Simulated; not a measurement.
# Cs4Fe2Cl12Sc2, r2SCAN: a self-consistent calculation at fixed positions

Program: an electronic-structure code (development build), plane waves with its own PAW datasets. The cell is a known structure type with other elements put in, then strained and with its atoms displaced. It was generated, and needn't be a real material.

## Input

Lengths are in Å, energies in eV and positions fractional. Keys for the starting density, mixing and convergence are left out.

```yaml
crystal:
  lattice:
    - [-5.177501, 10.532907, 5.2923]
    - [5.273932, 0.03635, 5.31603]
    - [5.32153, 5.344092, -0.011248]
  atoms:
    - { symbol: Cs, position: [0.371839, 0.119103, 0.761005] }
    - { symbol: Cs, position: [0.879624, 0.628022, 0.746294] }
    - { symbol: Cs, position: [0.122483, 0.381507, 0.243083] }
    - { symbol: Cs, position: [0.624513, 0.88209, 0.259258] }
    - { symbol: Fe, position: [0.001323, 0.998706, 0.99298], spin: 4.0 }
    - { symbol: Fe, position: [0.500158, 0.495766, 0.990668], spin: 4.0 }
    - { symbol: Cl, position: [0.385623, 0.157843, 0.23669] }
    - { symbol: Cl, position: [0.885576, 0.649654, 0.240206] }
    - { symbol: Cl, position: [0.109588, 0.346138, 0.765518] }
    - { symbol: Cl, position: [0.611856, 0.849161, 0.77029] }
    - { symbol: Cl, position: [0.114252, 0.890685, 0.766768] }
    - { symbol: Cl, position: [0.61099, 0.387495, 0.774073] }
    - { symbol: Cl, position: [0.384354, 0.613258, 0.234149] }
    - { symbol: Cl, position: [0.885961, 0.118626, 0.225833] }
    - { symbol: Cl, position: [0.387174, 0.617003, 0.769962] }
    - { symbol: Cl, position: [0.882427, 0.116344, 0.772269] }
    - { symbol: Cl, position: [0.116551, 0.886736, 0.226412] }
    - { symbol: Cl, position: [0.621556, 0.370787, 0.232524] }
    - { symbol: Sc, position: [0.247927, 0.754761, 0.495644] }
    - { symbol: Sc, position: [0.753399, 0.249206, 0.501162] }
kpoints:
  mp_grid: { grid: [2, 3, 3], shift: [0.0, 0.0, 0.5] }
magnetization:
  spin_polarized: true
scf:
  occupations: { method: fermi_dirac, width: 0.0169 }
hamiltonian:
  pseudopotentials: { kind: paw }
  xc: r2scan
basis:
  ecutwfc: 500
```

## Result

- Free energy: -49035.7968 eV per cell, -2451.7898 eV per atom (its zero depends on the PAW datasets)
- Energy extrapolated to zero smearing: -49035.7968 eV per cell
- Valence electrons: 174
- k-points at the start of the run: 10
- Spin: collinear
- Total spin moment of the cell: about 6.0 μB

Electrons near each atom are the smooth valence density's integral over a sphere (radii in Å: Cs 1.40, Fe 1.40, Cl 1.28, Sc 1.40). The spheres may overlap, only waves up to 11 Å⁻¹ are summed, and the values aren't ionic charges. The spin moments are the program's own, from other spheres that don't overlap.

| Atom | Electrons | Spin moment, μB |
|---|---|---|
| Cs 1 | 6.67 | 0.00 |
| Cs 2 | 6.67 | 0.00 |
| Cs 3 | 6.67 | 0.00 |
| Cs 4 | 6.67 | 0.00 |
| Fe 5 | 15.19 | 3.39 |
| Fe 6 | 15.21 | 3.39 |
| Cl 7 | 6.25 | 0.03 |
| Cl 8 | 6.24 | 0.03 |
| Cl 9 | 6.25 | 0.03 |
| Cl 10 | 6.24 | 0.03 |
| Cl 11 | 6.27 | 0.04 |
| Cl 12 | 6.28 | 0.05 |
| Cl 13 | 6.24 | 0.03 |
| Cl 14 | 6.25 | 0.04 |
| Cl 15 | 6.26 | 0.03 |
| Cl 16 | 6.25 | 0.03 |
| Cl 17 | 6.25 | 0.03 |
| Cl 18 | 6.23 | 0.03 |
| Sc 19 | 9.20 | -0.66 |
| Sc 20 | 9.20 | -0.64 |

Long-wave Fourier components of the smooth valence density, as its integral over the cell times exp(-iG·r), in electrons:

| h k l | d, Å | Re | Im |
|---|---|---|---|
| 1 0 0 | 12.136 | 0.72 | -0.09 |
| 1 0 1 | 6.426 | -0.22 | -1.02 |
| 0 1 0 | 6.401 | 0.82 | -0.92 |
| 0 1 1 | 6.396 | -0.48 | -1.24 |
| 0 0 1 | 6.160 | 19.2 | 1.19 |
| 1 1 1 | 6.143 | 21.2 | 1.78 |
| 1 -1 0 | 6.086 | 17.6 | -0.67 |
| 2 0 0 | 6.068 | 20.4 | -0.04 |
| 1 1 0 | 5.316 | 44.5 | 0.10 |
| 2 0 1 | 5.295 | 44.3 | 2.41 |
| 1 -1 -1 | 5.273 | 44.5 | -3.20 |
| 1 0 -1 | 4.875 | -0.20 | -0.29 |
| 2 1 1 | 4.871 | -1.23 | -0.80 |
| 2 -1 0 | 4.813 | -1.06 | -0.99 |

This state isn't known to be the ground state.
